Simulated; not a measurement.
# Ga8Se8, r2SCAN: a self-consistent calculation at fixed positions

Program: an electronic-structure code (development build), plane waves with its own PAW datasets. The cell is a slab in vacuum. It was generated, and needn't be a real material.

## Input

Lengths are in Å, energies in eV and positions fractional. Keys for the starting density, mixing and convergence are left out.

```yaml
crystal:
  lattice:
    - [6.584221, 0.0, 0.0]
    - [-0.445889, -4.558353, 0.0]
    - [0.0, 0.0, 22.791779]
  atoms:
    - { symbol: Ga, position: [0.693978, 0.860693, 0.373694] }
    - { symbol: Ga, position: [0.342256, 0.653774, 0.082998] }
    - { symbol: Ga, position: [0.365203, 0.146291, 0.20553] }
    - { symbol: Ga, position: [0.695662, 0.368145, 0.497018] }
    - { symbol: Se, position: [0.435139, 0.076236, 0.371214] }
    - { symbol: Se, position: [0.59737, 0.444881, 0.081946] }
    - { symbol: Se, position: [0.60745, 0.936387, 0.206218] }
    - { symbol: Se, position: [0.456185, 0.587896, 0.496461] }
    - { symbol: Se, position: [0.211573, 0.807493, 0.320852] }
    - { symbol: Se, position: [0.795254, 0.702686, 0.024723] }
    - { symbol: Se, position: [0.823028, 0.241519, 0.26202] }
    - { symbol: Se, position: [0.246689, 0.323243, 0.552619] }
    - { symbol: Ga, position: [0.087783, 0.496363, 0.378435] }
    - { symbol: Ga, position: [0.955465, 0.026436, 0.086001] }
    - { symbol: Ga, position: [0.954539, 0.51696, 0.20373] }
    - { symbol: Ga, position: [0.077828, 0.015423, 0.493997] }
kpoints:
  mp_grid: { grid: [3, 4, 1], shift: [0.5, 0.0, 0.0] }
magnetization:
  spin_polarized: false
scf:
  occupations: { method: gaussian, width: 0.0139 }
  lower_state_search: "off"
hamiltonian:
  pseudopotentials: { kind: paw }
  xc: r2scan
basis:
  ecutwfc: 500
```

## Result

- Free energy: -74133.1258 eV per cell, -4633.3204 eV per atom (its zero depends on the PAW datasets)
- Energy extrapolated to zero smearing: -74133.1258 eV per cell
- Valence electrons: 232
- k-points at the start of the run: 7
- Spin: not polarised

Electrons near each atom are the smooth valence density's integral over a sphere (radii in Å: Ga 1.40, Se 1.40). The spheres may overlap, only waves up to 11 Å⁻¹ are summed, and the values aren't ionic charges.

| Atom | Electrons |
|---|---|
| Ga 1 | 12.15 |
| Ga 2 | 12.23 |
| Ga 3 | 12.40 |
| Ga 4 | 12.39 |
| Se 5 | 15.55 |
| Se 6 | 15.62 |
| Se 7 | 15.56 |
| Se 8 | 15.65 |
| Se 9 | 15.54 |
| Se 10 | 15.38 |
| Se 11 | 15.51 |
| Se 12 | 15.36 |
| Ga 13 | 12.16 |
| Ga 14 | 11.86 |
| Ga 15 | 12.30 |
| Ga 16 | 11.95 |

Long-wave Fourier components of the smooth valence density, as its integral over the cell times exp(-iG·r), in electrons:

| h k l | d, Å | Re | Im |
|---|---|---|---|
| 0 0 1 | 22.792 | -30.7 | -119 |
| 0 0 2 | 11.396 | 27.9 | -14.1 |
| 0 0 3 | 7.597 | -17.4 | -19.5 |
| 1 0 0 | 6.553 | -15.3 | 4.36 |
| 1 0 1 | 6.298 | 16.5 | 40.2 |
| 1 0 -1 | 6.298 | -4.91 | 27.8 |
| 0 0 4 | 5.698 | 22.7 | -35.3 |
| 1 0 2 | 5.681 | 0.65 | 1.66 |
| 1 0 -2 | 5.681 | -16.2 | -7.15 |
| 1 0 3 | 4.962 | 19.8 | 14.6 |
| 1 0 -3 | 4.962 | 6.07 | -5.29 |
| 0 0 5 | 4.558 | -11.4 | -2.65 |
| 0 1 0 | 4.558 | -4.29 | 0.17 |
| 0 1 1 | 4.470 | 1.48 | 5.35 |

This state isn't known to be the ground state.
